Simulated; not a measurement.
# Cd2Se4S8, PBE: a self-consistent calculation at fixed positions

Program: an electronic-structure code (development build), plane waves with its own PAW datasets. The cell is a known structure type with other elements put in, then strained and with its atoms displaced. It was generated, and needn't be a real material.

## Input

Lengths are in Å, energies in eV and positions fractional. Keys for the starting density, mixing and convergence are left out.

```yaml
crystal:
  lattice:
    - [-0.020516, 3.90843, -0.07059]
    - [6.84458, -1.990018, -0.122568]
    - [-0.178444, 2.170762, -11.73709]
  atoms:
    - { symbol: Cd, position: [0.050961, 0.002732, 0.989405] }
    - { symbol: Cd, position: [0.99274, 0.518983, 0.49963] }
    - { symbol: Se, position: [0.223934, 0.075219, 0.638976] }
    - { symbol: Se, position: [0.75006, 0.876116, 0.369277] }
    - { symbol: Se, position: [0.334641, 0.558676, 0.864204] }
    - { symbol: Se, position: [0.618859, 0.429869, 0.14185] }
    - { symbol: S, position: [0.67727, 0.31162, 0.928409] }
    - { symbol: S, position: [0.357514, 0.714184, 0.057972] }
    - { symbol: S, position: [0.996905, 0.826484, 0.836835] }
    - { symbol: S, position: [0.009675, 0.177825, 0.17354] }
    - { symbol: S, position: [0.625289, 0.820496, 0.56646] }
    - { symbol: S, position: [0.359135, 0.16733, 0.435648] }
    - { symbol: S, position: [0.795275, 0.363831, 0.675611] }
    - { symbol: S, position: [0.183581, 0.641562, 0.312207] }
kpoints:
  mp_grid: { grid: [5, 3, 2], shift: [0.5, 0.5, 0.5] }
magnetization:
  spin_polarized: false
scf:
  occupations: { method: fermi_dirac }
  lower_state_search: "off"
hamiltonian:
  pseudopotentials: { kind: paw }
  xc: pbe
basis:
  ecutwfc: 420
```

## Result

- Free energy: -45596.8878 eV per cell, -3256.9206 eV per atom (its zero depends on the PAW datasets)
- Energy extrapolated to zero smearing: -45596.7417 eV per cell
- Valence electrons: 152
- k-points at the start of the run: 15
- Spin: not polarised

Electrons near each atom are the smooth valence density's integral over a sphere (radii in Å: Cd 1.40, Se 1.40, S 1.32). The spheres may overlap, only waves up to 11 Å⁻¹ are summed, and the values aren't ionic charges.

| Atom | Electrons |
|---|---|
| Cd 1 | 18.93 |
| Cd 2 | 18.85 |
| Se 3 | 14.64 |
| Se 4 | 14.73 |
| Se 5 | 14.63 |
| Se 6 | 14.61 |
| S 7 | 5.11 |
| S 8 | 5.10 |
| S 9 | 5.34 |
| S 10 | 5.14 |
| S 11 | 5.16 |
| S 12 | 5.06 |
| S 13 | 5.19 |
| S 14 | 5.22 |

Long-wave Fourier components of the smooth valence density, as its integral over the cell times exp(-iG·r), in electrons:

| h k l | d, Å | Re | Im |
|---|---|---|---|
| 0 0 1 | 11.697 | 0.22 | 1.55 |
| 0 1 0 | 6.836 | -3.63 | 4.91 |
| 0 1 1 | 5.925 | 4.65 | -1.70 |
| 0 1 -1 | 5.879 | -1.55 | -7.73 |
| 0 0 2 | 5.848 | 28.7 | 3.10 |
| 0 1 2 | 4.464 | -21.2 | 2.88 |
| 0 1 -2 | 4.424 | 28.9 | 3.61 |
| 0 0 3 | 3.899 | -1.45 | 4.39 |
| 1 -1 1 | 3.738 | 24.6 | -2.35 |
| 1 0 1 | 3.720 | 13.6 | -3.40 |
| 1 -1 0 | 3.699 | 16.5 | -7.88 |
| 1 0 0 | 3.677 | 17.5 | -5.87 |
| 1 -1 2 | 3.436 | -30.4 | -4.04 |
| 1 0 2 | 3.427 | 19.8 | 0.42 |

This state isn't known to be the ground state.
